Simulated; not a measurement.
# Rh8Sr3Zr, RPBE: a self-consistent calculation at fixed positions

Program: an electronic-structure code (development build), plane waves with its own PAW datasets. The cell is a crystal's, with a point defect. It was generated, and needn't be a real material.

## Input

Lengths are in Å, energies in eV and positions fractional. Keys for the starting density, mixing and convergence are left out.

```yaml
crystal:
  lattice:
    - [-3.762952, 0.02431, 3.749725]
    - [3.716107, 0.022183, 3.702881]
    - [-0.002127, 7.575485, 0.046493]
  atoms:
    - { symbol: Rh, position: [0.046045, 0.254513, 0.620538] }
    - { symbol: Rh, position: [0.509865, 0.716206, 0.087842] }
    - { symbol: Rh, position: [0.174201, 0.508588, 0.866031] }
    - { symbol: Rh, position: [0.787602, 0.018817, 0.378154] }
    - { symbol: Rh, position: [0.231823, 0.012903, 0.373583] }
    - { symbol: Rh, position: [0.761626, 0.46389, 0.866363] }
    - { symbol: Rh, position: [0.966713, 0.728546, 0.65018] }
    - { symbol: Rh, position: [0.478506, 0.24464, 0.122997] }
    - { symbol: Sr, position: [0.983178, 0.986742, 0.022687] }
    - { symbol: Zr, position: [0.504491, 0.491327, 0.476758] }
    - { symbol: Sr, position: [0.01656, 0.479652, 0.255191] }
    - { symbol: Sr, position: [0.445395, 0.993686, 0.7242] }
kpoints:
  mp_grid: { grid: [4, 4, 3], shift: [0.0, 0.5, 0.0] }
magnetization:
  spin_polarized: false
scf:
  occupations: { method: fermi_dirac }
  lower_state_search: "off"
hamiltonian:
  pseudopotentials: { kind: paw }
  xc: rpbe
basis:
  ecutwfc: 420
```

## Result

- Free energy: -66125.2782 eV per cell, -5510.4398 eV per atom (its zero depends on the PAW datasets)
- Energy extrapolated to zero smearing: -66125.1235 eV per cell
- Valence electrons: 178
- k-points at the start of the run: 24
- Spin: not polarised

Electrons near each atom are the smooth valence density's integral over a sphere (radii in Å: Rh 1.40, Sr 1.40, Zr 1.40). The spheres may overlap, only waves up to 11 Å⁻¹ are summed, and the values aren't ionic charges.

| Atom | Electrons |
|---|---|
| Rh 1 | 16.65 |
| Rh 2 | 16.34 |
| Rh 3 | 16.87 |
| Rh 4 | 16.44 |
| Rh 5 | 16.54 |
| Rh 6 | 16.72 |
| Rh 7 | 16.63 |
| Rh 8 | 16.38 |
| Sr 9 | 8.35 |
| Zr 10 | 9.87 |
| Sr 11 | 8.37 |
| Sr 12 | 8.34 |

Long-wave Fourier components of the smooth valence density, as its integral over the cell times exp(-iG·r), in electrons:

| h k l | d, Å | Re | Im |
|---|---|---|---|
| 0 0 1 | 7.575 | -0.92 | 2.74 |
| 1 0 0 | 5.312 | 10.6 | -3.17 |
| 0 1 0 | 5.246 | -6.28 | -6.37 |
| 1 0 1 | 4.368 | -21.8 | 28.0 |
| 1 0 -1 | 4.331 | -21.0 | -23.2 |
| 0 1 1 | 4.330 | -29.1 | -21.0 |
| 0 1 -1 | 4.296 | -18.4 | 30.7 |
| 0 0 2 | 3.788 | 1.48 | 0.74 |
| 1 -1 0 | 3.739 | 4.54 | -2.66 |
| 1 1 0 | 3.726 | -5.09 | -2.90 |
| 1 1 1 | 3.360 | 2.08 | -11.1 |
| 1 -1 1 | 3.354 | -5.41 | -11.1 |
| 1 -1 -1 | 3.352 | -11.1 | 10.5 |
| 1 1 -1 | 3.327 | -3.11 | 12.6 |

This state isn't known to be the ground state.
